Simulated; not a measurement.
# InPrAg2, r2SCAN0: a self-consistent calculation at fixed positions

Program: an electronic-structure code (development build), plane waves with its own PAW datasets. The cell is strained, with displaced atoms. It was generated, and needn't be a real material.

## Input

Lengths are in Å, energies in eV and positions fractional. Keys for the starting density, mixing and convergence are left out.

```yaml
crystal:
  lattice:
    - [0.028594, 3.540884, 3.491641]
    - [3.532611, 0.006211, 3.514023]
    - [3.522958, 3.553614, 0.015864]
  atoms:
    - { symbol: In, position: [0.000945, 0.991856, 0.013153] }
    - { symbol: Pr, position: [0.519648, 0.500062, 0.48887] }
    - { symbol: Ag, position: [0.246335, 0.249738, 0.243848] }
    - { symbol: Ag, position: [0.747841, 0.732883, 0.759263] }
kpoints:
  mp_grid: { grid: [3, 3, 3], shift: [0, 0, 0] }
magnetization:
  spin_polarized: false
scf:
  occupations: { method: fermi_dirac }
hamiltonian:
  pseudopotentials: { kind: paw }
  xc: r2scan0
basis:
  ecutwfc: 500
```

## Result

The hybrid ran on the mesh above. Its free energy and density were then corrected to a 5×5×5 mesh, by adding the change that an r2SCAN run showed between the two meshes.

- Free energy: -27765.4231 eV per cell, -6941.3558 eV per atom (its zero depends on the PAW datasets)
- Valence electrons: 64
- k-points at the start of the run: 14
- Spin: not polarised

Electrons near each atom are the smooth valence density's integral over a sphere (radii in Å: In 1.40, Pr 1.40, Ag 1.40). The spheres may overlap, only waves up to 11 Å⁻¹ are summed, and the values aren't ionic charges.

| Atom | Electrons |
|---|---|
| In 1 | 11.49 |
| Pr 2 | 10.38 |
| Ag 3 | 18.18 |
| Ag 4 | 18.18 |

Long-wave Fourier components of the smooth valence density, as its integral over the cell times exp(-iG·r), in electrons:

| h k l | d, Å | Re | Im |
|---|---|---|---|
| 1 1 1 | 4.081 | 1.64 | 0.07 |
| 0 1 0 | 4.072 | 0.03 | 0.40 |
| 0 0 1 | 4.056 | 3.10 | -1.34 |
| 1 0 0 | 4.037 | 1.86 | 0.91 |
| 1 0 1 | 3.544 | -12.7 | -1.37 |
| 0 1 1 | 3.513 | -12.7 | -1.06 |
| 1 1 0 | 3.495 | -12.7 | -2.49 |
| 1 1 2 | 2.502 | 31.9 | 0.47 |
| 1 2 1 | 2.491 | 31.7 | 2.41 |
| 0 1 -1 | 2.491 | 31.7 | 1.94 |
| 1 -1 0 | 2.488 | 31.8 | -1.63 |
| 2 1 1 | 2.486 | 31.7 | 0.79 |
| 1 0 -1 | 2.464 | 31.4 | 0.32 |
| 2 1 2 | 2.137 | 3.23 | -0.27 |

This state isn't known to be the ground state.
